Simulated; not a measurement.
# Ba4Sb4Zn2, PBE: a self-consistent calculation at fixed positions

Program: an electronic-structure code (development build), plane waves with its own PAW datasets. The cell is a crystal's, with a point defect. It was generated, and needn't be a real material.

## Input

Lengths are in Å, energies in eV and positions fractional. Keys for the starting density, mixing and convergence are left out.

```yaml
crystal:
  lattice:
    - [0.009931, 0.046136, 6.945893]
    - [6.970749, -3.624933, 3.459192]
    - [7.003523, 3.708854, -3.439025]
  atoms:
    - { symbol: Ba, position: [0.282925, 0.05218, 0.657634] }
    - { symbol: Ba, position: [0.672042, 0.965861, 0.324681] }
    - { symbol: Ba, position: [0.126593, 0.699195, 0.044298] }
    - { symbol: Ba, position: [0.909476, 0.292308, 0.966917] }
    - { symbol: Sb, position: [0.307168, 0.788315, 0.423006] }
    - { symbol: Sb, position: [0.631621, 0.251769, 0.573782] }
    - { symbol: Zn, position: [0.198328, 0.394807, 0.791609] }
    - { symbol: Sb, position: [0.833573, 0.588182, 0.168392] }
    - { symbol: Zn, position: [0.225735, 0.519521, 0.503278] }
    - { symbol: Sb, position: [0.693524, 0.53263, 0.442707] }
kpoints:
  mp_grid: { grid: [4, 3, 3], shift: [0.5, 0.5, 0.0] }
magnetization:
  spin_polarized: false
scf:
  occupations: { method: fermi_dirac }
  lower_state_search: "off"
hamiltonian:
  pseudopotentials: { kind: paw }
  xc: pbe
basis:
  ecutwfc: 420
```

## Result

- Free energy: -56377.4065 eV per cell, -5637.7406 eV per atom (its zero depends on the PAW datasets)
- Energy extrapolated to zero smearing: -56377.2942 eV per cell
- Valence electrons: 124
- k-points at the start of the run: 18
- Spin: not polarised

Electrons near each atom are the smooth valence density's integral over a sphere (radii in Å: Ba 1.40, Sb 1.40, Zn 1.40). The spheres may overlap, only waves up to 11 Å⁻¹ are summed, and the values aren't ionic charges.

| Atom | Electrons |
|---|---|
| Ba 1 | 7.35 |
| Ba 2 | 7.35 |
| Ba 3 | 7.43 |
| Ba 4 | 7.39 |
| Sb 5 | 13.32 |
| Sb 6 | 13.33 |
| Zn 7 | 11.12 |
| Sb 8 | 13.23 |
| Zn 9 | 11.49 |
| Sb 10 | 13.35 |

Long-wave Fourier components of the smooth valence density, as its integral over the cell times exp(-iG·r), in electrons:

| h k l | d, Å | Re | Im |
|---|---|---|---|
| 0 1 1 | 6.987 | 33.8 | 2.56 |
| 0 0 1 | 6.557 | -30.2 | -6.50 |
| 0 1 0 | 6.494 | -30.6 | 2.89 |
| 1 1 0 | 6.226 | -1.56 | -1.93 |
| 1 0 -1 | 6.213 | 8.19 | 5.20 |
| 1 0 0 | 5.091 | -0.04 | -2.52 |
| 1 1 -1 | 5.025 | -7.60 | -1.70 |
| 1 1 1 | 4.135 | -27.0 | -1.66 |
| 1 -1 -1 | 4.095 | 17.7 | -0.82 |
| 1 0 -2 | 4.091 | -13.5 | 3.05 |
| 1 2 0 | 4.068 | 17.4 | 0.76 |
| 0 1 2 | 3.960 | -20.7 | 3.82 |
| 0 2 1 | 3.918 | -23.3 | -6.43 |
| 1 2 1 | 3.873 | 4.08 | 1.17 |

This state isn't known to be the ground state.
